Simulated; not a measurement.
# Na2As4In2K4, PBE: a self-consistent calculation at fixed positions

Program: an electronic-structure code (development build), plane waves with its own PAW datasets. The cell is strained, with displaced atoms. It was generated, and needn't be a real material.

## Input

Lengths are in Å, energies in eV and positions fractional. Keys for the starting density, mixing and convergence are left out.

```yaml
crystal:
  lattice:
    - [0.012164, 0.0467, 6.892784]
    - [6.936451, -0.124337, 0.012143]
    - [3.321774, 7.579058, -3.387691]
  atoms:
    - { symbol: Na, position: [0.25195, 0.008569, 0.005311] }
    - { symbol: Na, position: [0.750799, 0.004543, 0.006368] }
    - { symbol: As, position: [0.606674, 0.602938, 0.214341] }
    - { symbol: As, position: [0.390943, 0.383556, 0.792542] }
    - { symbol: As, position: [0.890617, 0.822553, 0.79457] }
    - { symbol: As, position: [0.107407, 0.185188, 0.206142] }
    - { symbol: In, position: [0.74128, 0.490778, 0.995554] }
    - { symbol: In, position: [0.257064, 0.489012, 0.996041] }
    - { symbol: K, position: [0.827562, 0.421545, 0.647119] }
    - { symbol: K, position: [0.168479, 0.593184, 0.342106] }
    - { symbol: K, position: [0.685484, 0.045361, 0.368753] }
    - { symbol: K, position: [0.323111, 0.953831, 0.639791] }
kpoints:
  mp_grid: { grid: [3, 3, 3], shift: [0.5, 0.0, 0.5] }
magnetization:
  spin_polarized: false
scf:
  occupations: { method: fermi_dirac }
  lower_state_search: "off"
hamiltonian:
  pseudopotentials: { kind: paw }
  xc: pbe
basis:
  ecutwfc: 420
```

## Result

- Free energy: -39749.9749 eV per cell, -3312.4979 eV per atom (its zero depends on the PAW datasets)
- Energy extrapolated to zero smearing: -39749.9739 eV per cell
- Valence electrons: 140
- k-points at the start of the run: 14
- Spin: not polarised

Electrons near each atom are the smooth valence density's integral over a sphere (radii in Å: Na 1.40, As 1.40, In 1.40, K 1.40). The spheres may overlap, only waves up to 11 Å⁻¹ are summed, and the values aren't ionic charges.

| Atom | Electrons |
|---|---|
| Na 1 | 8.31 |
| Na 2 | 8.30 |
| As 3 | 13.96 |
| As 4 | 14.03 |
| As 5 | 13.94 |
| As 6 | 13.99 |
| In 7 | 11.41 |
| In 8 | 11.43 |
| K 9 | 7.84 |
| K 10 | 7.83 |
| K 11 | 7.84 |
| K 12 | 7.83 |

Long-wave Fourier components of the smooth valence density, as the integral over the cell of the density times exp(-iG·r), in electrons:

| h k l | d, Å | Re | Im |
|---|---|---|---|
| 0 0 1 | 7.660 | 35.3 | -0.21 |
| 0 1 0 | 6.404 | -14.3 | -2.60 |
| 1 0 0 | 6.318 | -0.28 | 0.25 |
| 1 0 -1 | 6.253 | -0.02 | -0.59 |
| 0 1 1 | 6.232 | -14.0 | -2.29 |
| 1 1 0 | 4.897 | -1.96 | 0.48 |
| 1 -1 -1 | 4.878 | 1.82 | -0.28 |
| 0 1 -1 | 4.185 | -3.71 | -2.78 |
| 1 -1 0 | 4.182 | 27.9 | -0.63 |
| 1 1 -1 | 4.156 | 26.7 | 2.14 |
| 1 0 1 | 4.130 | -0.77 | -1.47 |
| 1 1 1 | 4.097 | -24.5 | -0.59 |
| 1 0 -2 | 4.077 | 0.08 | 1.45 |
| 1 -1 -2 | 4.051 | -24.0 | -0.93 |

This state isn't known to be the ground state.
